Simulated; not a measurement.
# F6Cr2Ge2, HSE06: a self-consistent calculation at fixed positions

Program: an electronic-structure code (development build), plane waves with its own PAW datasets. The cell is a known structure type with other elements put in, at an estimated volume. It was generated, and needn't be a real material.

## Input

Lengths are in Å, energies in eV and positions fractional. Keys for the starting density, mixing and convergence are left out.

```yaml
crystal:
  lattice:
    - [5.341012, 0.0, 0.0]
    - [-2.670506, 4.625454, 0.0]
    - [-2.670506, 1.541818, 5.345428]
  atoms:
    - { symbol: F, position: [0.9112, 0.7188, 0.7446] }
    - { symbol: F, position: [0.2812, 0.4478, 0.7446] }
    - { symbol: F, position: [0.5522, 0.0888, 0.7446] }
    - { symbol: F, position: [0.0888, 0.2812, 0.2554] }
    - { symbol: F, position: [0.7188, 0.5522, 0.2554] }
    - { symbol: F, position: [0.4478, 0.9112, 0.2554] }
    - { symbol: Cr, position: [0.3302, 0.6698, 0.9906] }
    - { symbol: Cr, position: [0.6698, 0.3302, 0.0094] }
    - { symbol: Ge, position: [0.059, 0.941, 0.177] }
    - { symbol: Ge, position: [0.941, 0.059, 0.823] }
kpoints:
  mp_grid: { grid: [3, 3, 2], shift: [0, 0, 0] }
magnetization:
  spin_polarized: false
scf:
  occupations: { method: fermi_dirac }
hamiltonian:
  pseudopotentials: { kind: paw }
  xc: hse06
basis:
  ecutwfc: 420
```

## Result

The hybrid ran on the mesh above. Its free energy and density were then corrected to a 4×4×4 mesh, by adding the change that a PBE run showed between the two meshes.

- Free energy: -20182.3682 eV per cell, -2018.2368 eV per atom (its zero depends on the PAW datasets)
- Valence electrons: 98
- k-points at the start of the run: 10
- Spin: not polarised

Electrons near each atom are the smooth valence density's integral over a sphere (radii in Å: F 0.96, Cr 1.40, Ge 1.40). The spheres may overlap, only waves up to 11 Å⁻¹ are summed, and the values aren't ionic charges.

| Atom | Electrons |
|---|---|
| F 1 | 6.74 |
| F 2 | 6.74 |
| F 3 | 6.74 |
| F 4 | 6.74 |
| F 5 | 6.74 |
| F 6 | 6.74 |
| Cr 7 | 13.08 |
| Cr 8 | 13.08 |
| Ge 9 | 13.71 |
| Ge 10 | 13.71 |

Long-wave Fourier components of the smooth valence density, as its integral over the cell times exp(-iG·r), in electrons:

| h k l | d, Å | Re | Im |
|---|---|---|---|
| 0 0 1 | 5.345 | 33.2 | 0.00 |
| 1 0 0 | 4.444 | 6.66 | 0.00 |
| 1 -1 -1 | 4.444 | 6.65 | 0.00 |
| 0 1 0 | 4.444 | 6.66 | 0.00 |
| 1 -1 0 | 4.007 | 3.26 | 0.00 |
| 0 1 1 | 4.007 | 3.26 | 0.00 |
| 1 0 -1 | 4.007 | 3.26 | 0.00 |
| 1 0 1 | 3.030 | -4.68 | 0.00 |
| 1 -1 -2 | 3.030 | -4.68 | 0.00 |
| 0 1 -1 | 3.030 | -4.68 | 0.00 |
| 0 0 2 | 2.673 | -23.5 | 0.00 |
| 2 -1 -1 | 2.671 | 20.3 | 0.00 |
| 1 1 0 | 2.671 | 20.3 | 0.00 |
| 1 -2 -1 | 2.671 | 20.3 | 0.00 |

This state isn't known to be the ground state.
